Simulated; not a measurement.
# Ba2I2F2, PBE: a self-consistent calculation at fixed positions

Program: an electronic-structure code (development build), plane waves with its own PAW datasets. The cell is strained, with displaced atoms. It was generated, and needn't be a real material.

## Input

Lengths are in Å, energies in eV and positions fractional. Keys for the starting density, mixing and convergence are left out.

```yaml
crystal:
  lattice:
    - [4.594091, 0.004636, 0.005484]
    - [0.004636, 4.58586, 0.009771]
    - [0.009381, 0.016716, 7.818197]
  atoms:
    - { symbol: Ba, position: [0.262696, 0.241359, 0.161097] }
    - { symbol: Ba, position: [0.745122, 0.748149, 0.816241] }
    - { symbol: I, position: [0.239666, 0.267887, 0.65415] }
    - { symbol: I, position: [0.747352, 0.767633, 0.35924] }
    - { symbol: F, position: [0.752728, 0.242896, 0.006156] }
    - { symbol: F, position: [0.243739, 0.761589, 0.002311] }
kpoints:
  mp_grid: { grid: [4, 4, 3], shift: [0.0, 0.5, 0.0] }
magnetization:
  spin_polarized: false
scf:
  occupations: { method: fermi_dirac }
  lower_state_search: "off"
hamiltonian:
  pseudopotentials: { kind: paw }
  xc: pbe
basis:
  ecutwfc: 420
```

## Result

- Free energy: -28553.2485 eV per cell, -4758.8748 eV per atom (its zero depends on the PAW datasets)
- Energy extrapolated to zero smearing: -28553.2485 eV per cell
- Valence electrons: 68
- k-points at the start of the run: 24
- Spin: not polarised

Electrons near each atom are the smooth valence density's integral over a sphere (radii in Å: Ba 1.40, I 1.40, F 0.96). The spheres may overlap, only waves up to 11 Å⁻¹ are summed, and the values aren't ionic charges.

| Atom | Electrons |
|---|---|
| Ba 1 | 7.37 |
| Ba 2 | 7.36 |
| I 3 | 15.19 |
| I 4 | 15.18 |
| F 5 | 6.71 |
| F 6 | 6.71 |

Long-wave Fourier components of the smooth valence density, as the integral over the cell of the density times exp(-iG·r), in electrons:

| h k l | d, Å | Re | Im |
|---|---|---|---|
| 0 0 1 | 7.818 | 2.53 | 0.95 |
| 1 0 0 | 4.594 | 0.35 | 0.04 |
| 0 1 0 | 4.586 | 0.99 | 0.00 |
| 1 0 1 | 3.965 | 10.7 | -0.49 |
| 0 1 1 | 3.963 | 11.3 | -4.04 |
| 1 0 -1 | 3.957 | -11.2 | -2.54 |
| 0 1 -1 | 3.948 | -9.77 | 1.02 |
| 0 0 2 | 3.909 | -0.21 | -0.88 |
| 1 1 0 | 3.249 | -18.0 | 1.44 |
| 1 -1 0 | 3.242 | 17.7 | 2.55 |
| 1 1 1 | 3.005 | 20.5 | -1.99 |
| 1 -1 -1 | 2.996 | -18.9 | -3.32 |
| 1 1 -1 | 2.995 | 19.4 | 0.15 |
| 1 -1 1 | 2.994 | -20.7 | -1.32 |

This state isn't known to be the ground state.
